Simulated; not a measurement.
# Sr2CuNd6H, PBE +U: a self-consistent calculation at fixed positions

Program: an electronic-structure code (development build), plane waves with its own PAW datasets. The cell is a known structure type with other elements put in, at an estimated volume. It was generated, and needn't be a real material.

## Input

Lengths are in Å, energies in eV and positions fractional. Keys for the starting density, mixing and convergence are left out.

```yaml
crystal:
  lattice:
    - [0.0, 6.77034081, 0.0]
    - [6.77034081, 0.0, 0.0]
    - [3.38517041, 3.38517041, -5.24735676]
  atoms:
    - { symbol: Sr, position: [0.75, 0.25, 0.5], spin: 0.0 }
    - { symbol: Sr, position: [0.25, 0.75, 0.5], spin: 0.0 }
    - { symbol: Cu, position: [0.0, 0.0, 0.0], spin: 1.0 }
    - { symbol: Nd, position: [0.276, 0.276, 0.448], spin: 3.0 }
    - { symbol: Nd, position: [0.724, 0.724, 0.552], spin: 3.0 }
    - { symbol: H, position: [0.5, 0.5, 0.0], spin: 0.0 }
    - { symbol: Nd, position: [0.213, 0.289, 0.0], spin: 3.0 }
    - { symbol: Nd, position: [0.289, 0.787, 0.0], spin: 3.0 }
    - { symbol: Nd, position: [0.787, 0.711, 0.0], spin: 3.0 }
    - { symbol: Nd, position: [0.711, 0.213, 0.0], spin: 3.0 }
kpoints:
  mp_grid: { grid: [3, 3, 4], shift: [0.0, 0.0, 0.5] }
magnetization:
  spin_polarized: true
scf:
  occupations: { method: fermi_dirac }
hamiltonian:
  pseudopotentials: { kind: paw }
  xc: pbe
  hubbard:
    projectors: atomic
    sites:
      - { species: Cu, l: d, u_eff: 6.6 }
      - { species: Nd, l: f, u_eff: 2.08 }
basis:
  ecutwfc: 420
```

## Result

- Free energy: -57707.1656 eV per cell, -5770.7166 eV per atom (its zero depends on the PAW datasets)
- Energy extrapolated to zero smearing: -57706.9357 eV per cell
- Valence electrons: 124
- k-points at the start of the run: 18 (the crystal's symmetry wasn't imposed)
- Spin: collinear
- Total spin moment of the cell: about 22.1 μB

Electrons near each atom are the smooth valence density's integral over a sphere (radii in Å: Sr 1.40, Cu 1.40, Nd 1.40, H 0.66). The spheres may overlap, only waves up to 11 Å⁻¹ are summed, and the values aren't ionic charges. The spin moments are the program's own, from other spheres that don't overlap.

| Atom | Electrons | Spin moment, μB |
|---|---|---|
| Sr 1 | 8.27 | 0.08 |
| Sr 2 | 8.27 | 0.08 |
| Cu 3 | 19.38 | 0.04 |
| Nd 4 | 11.70 | 3.10 |
| Nd 5 | 11.70 | 3.10 |
| H 6 | 0.69 | 0.02 |
| Nd 7 | 11.79 | 3.11 |
| Nd 8 | 11.78 | 3.11 |
| Nd 9 | 11.79 | 3.11 |
| Nd 10 | 11.78 | 3.11 |

Long-wave Fourier components of the smooth valence density, as its integral over the cell times exp(-iG·r), in electrons:

| h k l | d, Å | Re | Im |
|---|---|---|---|
| 0 1 1 | 5.689 | 12.8 | 0.00 |
| 1 0 1 | 5.689 | 12.8 | 0.00 |
| 0 1 0 | 5.689 | 12.8 | 0.00 |
| 1 0 0 | 5.689 | 12.8 | 0.00 |
| 0 0 1 | 5.247 | 25.6 | 0.00 |
| 1 1 1 | 4.787 | 21.6 | 0.00 |
| 1 -1 0 | 4.787 | 21.6 | 0.00 |
| 1 1 2 | 3.537 | 10.7 | 0.00 |
| 1 -1 1 | 3.537 | 10.7 | 0.00 |
| 1 -1 -1 | 3.537 | 10.7 | 0.00 |
| 1 1 0 | 3.537 | 10.7 | 0.00 |
| 0 2 1 | 3.385 | 14.9 | 0.00 |
| 2 0 1 | 3.385 | 14.9 | 0.00 |
| 0 1 2 | 3.108 | 20.4 | 0.00 |

This state isn't known to be the ground state. An open f shell has many self-consistent states, and a run often ends in a higher one.
